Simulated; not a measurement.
# K2Al2Au2O8, r2SCAN: a self-consistent calculation at fixed positions

Program: an electronic-structure code (development build), plane waves with its own PAW datasets. The cell is a known structure type with other elements put in, then strained and with its atoms displaced. It was generated, and needn't be a real material.

## Input

Lengths are in Å, energies in eV and positions fractional. Keys for the starting density, mixing and convergence are left out.

```yaml
crystal:
  lattice:
    - [5.266456, 0.019116, -0.069936]
    - [-2.616673, 4.578751, 0.131501]
    - [-0.117935, 0.18797, 8.723641]
  atoms:
    - { symbol: K, position: [0.010768, 0.025782, 0.244933] }
    - { symbol: K, position: [0.998064, 0.971664, 0.743964] }
    - { symbol: Al, position: [0.320341, 0.679723, 0.058905] }
    - { symbol: Al, position: [0.636341, 0.319881, 0.565681] }
    - { symbol: Au, position: [0.342289, 0.666708, 0.449122] }
    - { symbol: Au, position: [0.646117, 0.322264, 0.934848] }
    - { symbol: O, position: [0.322514, 0.667025, 0.248983] }
    - { symbol: O, position: [0.659325, 0.336941, 0.737476] }
    - { symbol: O, position: [0.597911, 0.008012, 0.00433] }
    - { symbol: O, position: [0.57095, 0.585632, 0.505899] }
    - { symbol: O, position: [0.008103, 0.607259, 0.987477] }
    - { symbol: O, position: [0.372987, 0.966222, 0.498505] }
    - { symbol: O, position: [0.408538, 0.378927, 0.002359] }
    - { symbol: O, position: [0.001281, 0.402615, 0.500987] }
kpoints:
  mp_grid: { grid: [4, 4, 2], shift: [0.0, 0.0, 0.0] }
magnetization:
  spin_polarized: false
scf:
  occupations: { method: gaussian, width: 0.1631 }
  lower_state_search: "off"
hamiltonian:
  pseudopotentials: { kind: paw }
  xc: r2scan
basis:
  ecutwfc: 500
```

## Result

- Free energy: -35013.6330 eV per cell, -2500.9738 eV per atom (its zero depends on the PAW datasets)
- Energy extrapolated to zero smearing: -35013.5720 eV per cell
- Valence electrons: 110
- k-points at the start of the run: 20
- Spin: not polarised

Electrons near each atom are the smooth valence density's integral over a sphere (radii in Å: K 1.40, Al 1.40, Au 1.40, O 0.95). The spheres may overlap, only waves up to 11 Å⁻¹ are summed, and the values aren't ionic charges.

| Atom | Electrons |
|---|---|
| K 1 | 7.82 |
| K 2 | 7.83 |
| Al 3 | 5.26 |
| Al 4 | 5.57 |
| Au 5 | 21.61 |
| Au 6 | 21.02 |
| O 7 | 6.02 |
| O 8 | 6.14 |
| O 9 | 6.17 |
| O 10 | 6.45 |
| O 11 | 5.98 |
| O 12 | 6.22 |
| O 13 | 6.24 |
| O 14 | 5.99 |

Long-wave Fourier components of the smooth valence density, as its integral over the cell times exp(-iG·r), in electrons:

| h k l | d, Å | Re | Im |
|---|---|---|---|
| 0 0 1 | 8.715 | -0.92 | 1.94 |
| 0 1 0 | 4.585 | -14.0 | -0.12 |
| 1 0 0 | 4.582 | -17.2 | -3.21 |
| 1 -1 0 | 4.550 | -14.3 | -1.75 |
| 0 0 2 | 4.358 | 31.7 | 15.6 |
| 0 1 1 | 4.131 | 18.5 | -23.4 |
| 1 -1 -1 | 4.109 | -20.9 | -23.3 |
| 1 0 -1 | 4.059 | 18.0 | 21.7 |
| 1 0 1 | 4.052 | -18.9 | 19.5 |
| 0 1 -1 | 3.988 | -13.8 | -21.0 |
| 1 -1 1 | 3.962 | 20.5 | -22.9 |
| 0 1 2 | 3.228 | -19.5 | -6.61 |
| 1 -1 -2 | 3.220 | -22.1 | 9.38 |
| 1 0 -2 | 3.161 | -22.2 | 5.42 |

This state isn't known to be the ground state.
